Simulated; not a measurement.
# Al2O2Br2, a composed functional: a self-consistent calculation at fixed positions

Program: an electronic-structure code (development build), plane waves with its own PAW datasets. The cell is a known structure type with other elements put in, then strained and with its atoms displaced. It was generated, and needn't be a real material.

## Input

Lengths are in Å, energies in eV and positions fractional. Keys for the starting density, mixing and convergence are left out.

```yaml
crystal:
  lattice:
    - [3.73714, 0.018428, -0.024329]
    - [0.018377, 3.898513, -0.067397]
    - [-0.051548, -0.143195, 8.182565]
  atoms:
    - { symbol: Al, position: [0.013684, 0.485736, 0.073471] }
    - { symbol: Al, position: [0.487768, 0.988446, 0.929238] }
    - { symbol: O, position: [0.994364, 0.013282, 0.94518] }
    - { symbol: O, position: [0.543397, 0.491795, 0.05215] }
    - { symbol: Br, position: [0.001107, 0.985777, 0.299503] }
    - { symbol: Br, position: [0.536973, 0.5246, 0.681308] }
kpoints:
  mp_grid: { grid: [5, 5, 3], shift: [0.5, 0.5, 0.5] }
magnetization:
  spin_polarized: false
scf:
  occupations: { method: fermi_dirac }
  lower_state_search: "off"
hamiltonian:
  pseudopotentials: { kind: paw }
  xc: { exchange: r2scan, correlation: pbe }
basis:
  ecutwfc: 500
```

## Result

- Free energy: -7809.4655 eV per cell, -1301.5776 eV per atom (its zero depends on the PAW datasets)
- Energy extrapolated to zero smearing: -7809.4655 eV per cell
- Valence electrons: 32
- k-points at the start of the run: 38
- Spin: not polarised

Electrons near each atom are the smooth valence density's integral over a sphere (radii in Å: Al 1.40, O 0.95, Br 1.40). The spheres may overlap, only waves up to 11 Å⁻¹ are summed, and the values aren't ionic charges.

| Atom | Electrons |
|---|---|
| Al 1 | 2.65 |
| Al 2 | 2.47 |
| O 3 | 5.82 |
| O 4 | 5.83 |
| Br 5 | 6.12 |
| Br 6 | 6.08 |

Long-wave Fourier components of the smooth valence density, as its integral over the cell times exp(-iG·r), in electrons:

| h k l | d, Å | Re | Im |
|---|---|---|---|
| 0 0 1 | 8.178 | 10.4 | -0.17 |
| 0 0 2 | 4.089 | 2.73 | -0.73 |
| 0 1 0 | 3.897 | 0.02 | 0.34 |
| 1 0 0 | 3.737 | 0.30 | 2.33 |
| 0 1 -1 | 3.566 | 0.58 | 2.14 |
| 0 1 1 | 3.471 | 0.16 | -3.99 |
| 1 0 -1 | 3.415 | 0.91 | 4.90 |
| 1 0 1 | 3.383 | 0.13 | -2.70 |
| 0 1 -2 | 2.871 | -0.75 | -10.4 |
| 1 0 -2 | 2.776 | -1.44 | -7.25 |
| 0 1 2 | 2.773 | -0.28 | 8.00 |
| 1 0 2 | 2.741 | 0.64 | 8.46 |
| 0 0 3 | 2.726 | 8.64 | 0.84 |
| 1 1 0 | 2.710 | 12.6 | -1.93 |

This state isn't known to be the ground state.
